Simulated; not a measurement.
# Se8Tb6, a composed functional +U: a self-consistent calculation at fixed positions

Program: an electronic-structure code (development build), plane waves with its own PAW datasets. The cell is a known structure type with other elements put in, at an estimated volume. It was generated, and needn't be a real material.

## Input

Lengths are in Å, energies in eV and positions fractional. Keys for the starting density, mixing and convergence are left out.

```yaml
crystal:
  lattice:
    - [-4.510128, 4.510128, 4.510128]
    - [4.510128, -4.510128, 4.510128]
    - [4.510128, 4.510128, -4.510128]
  atoms:
    - { symbol: Se, position: [0.166, 0.166, 0.166] }
    - { symbol: Se, position: [0.834, 0.5, 0.0] }
    - { symbol: Se, position: [0.5, 0.0, 0.334] }
    - { symbol: Se, position: [0.0, 0.834, 0.5] }
    - { symbol: Se, position: [0.334, 0.5, 0.0] }
    - { symbol: Se, position: [0.666, 0.666, 0.666] }
    - { symbol: Se, position: [0.0, 0.334, 0.5] }
    - { symbol: Se, position: [0.5, 0.0, 0.834] }
    - { symbol: Tb, position: [0.25, 0.625, 0.375] }
    - { symbol: Tb, position: [0.375, 0.25, 0.625] }
    - { symbol: Tb, position: [0.75, 0.875, 0.125] }
    - { symbol: Tb, position: [0.125, 0.75, 0.875] }
    - { symbol: Tb, position: [0.625, 0.375, 0.25] }
    - { symbol: Tb, position: [0.875, 0.125, 0.75] }
kpoints:
  mp_grid: { grid: [3, 3, 3], shift: [0.0, 0.0, 0.0] }
magnetization:
  spin_polarized: false
scf:
  occupations: { method: fermi_dirac }
hamiltonian:
  pseudopotentials: { kind: paw }
  xc: { exchange: { rpbe: 0.55, b88: 0.45 }, correlation: pbesol }
  hubbard:
    projectors: all-electron-ortho-atomic
    sites: [{ species: Tb, l: f, u_eff: 2.23 }]
basis:
  ecutwfc: 420
```

## Result

- Free energy: -103717.9301 eV per cell, -7408.4236 eV per atom (its zero depends on the PAW datasets)
- Energy extrapolated to zero smearing: -103717.5474 eV per cell
- Valence electrons: 242
- k-points at the start of the run: 14 (the crystal's symmetry wasn't imposed)
- Spin: not polarised

Electrons near each atom are the smooth valence density's integral over a sphere (radii in Å: Se 1.40, Tb 1.40). The spheres may overlap, only waves up to 11 Å⁻¹ are summed, and the values aren't ionic charges.

| Atom | Electrons |
|---|---|
| Se 1 | 15.06 |
| Se 2 | 15.06 |
| Se 3 | 15.06 |
| Se 4 | 15.06 |
| Se 5 | 15.06 |
| Se 6 | 15.06 |
| Se 7 | 15.06 |
| Se 8 | 15.06 |
| Tb 9 | 16.69 |
| Tb 10 | 16.69 |
| Tb 11 | 16.69 |
| Tb 12 | 16.69 |
| Tb 13 | 16.69 |
| Tb 14 | 16.69 |

Eigenvalues of the Hubbard occupation matrices (for one spin):

- Tb 9 4f: 0.07 0.08 0.09 1.00 1.00 1.00 1.00
- Tb 10 4f: 0.07 0.08 0.09 1.00 1.00 1.00 1.00
- Tb 11 4f: 0.07 0.08 0.09 1.00 1.00 1.00 1.00
- Tb 12 4f: 0.07 0.08 0.09 1.00 1.00 1.00 1.00
- Tb 13 4f: 0.07 0.08 0.09 1.00 1.00 1.00 1.00
- Tb 14 4f: 0.07 0.08 0.09 1.00 1.00 1.00 1.00

Long-wave Fourier components of the smooth valence density, as its integral over the cell times exp(-iG·r), in electrons:

| h k l | d, Å | Re | Im |
|---|---|---|---|
| 0 2 -1 | 3.683 | 10.2 | 16.0 |
| 1 1 0 | 3.683 | -10.2 | 16.0 |
| 1 1 -2 | 3.683 | 10.2 | -16.0 |
| 2 0 -1 | 3.683 | -10.2 | -16.0 |
| 0 1 1 | 3.683 | -10.2 | 16.0 |
| 0 1 -2 | 3.683 | -10.2 | 16.0 |
| 1 0 1 | 3.683 | -10.2 | 16.0 |
| 1 0 -2 | 3.683 | 10.2 | -16.0 |
| 1 -2 0 | 3.683 | -10.2 | 16.0 |
| 1 -2 1 | 3.683 | 10.2 | -16.0 |
| 2 -1 0 | 3.683 | 10.2 | 16.0 |
| 2 -1 -1 | 3.683 | 10.2 | 16.0 |
| 0 0 2 | 3.189 | -1.13 | 0.04 |
| 0 2 0 | 3.189 | -1.13 | 0.04 |

This state isn't known to be the ground state.
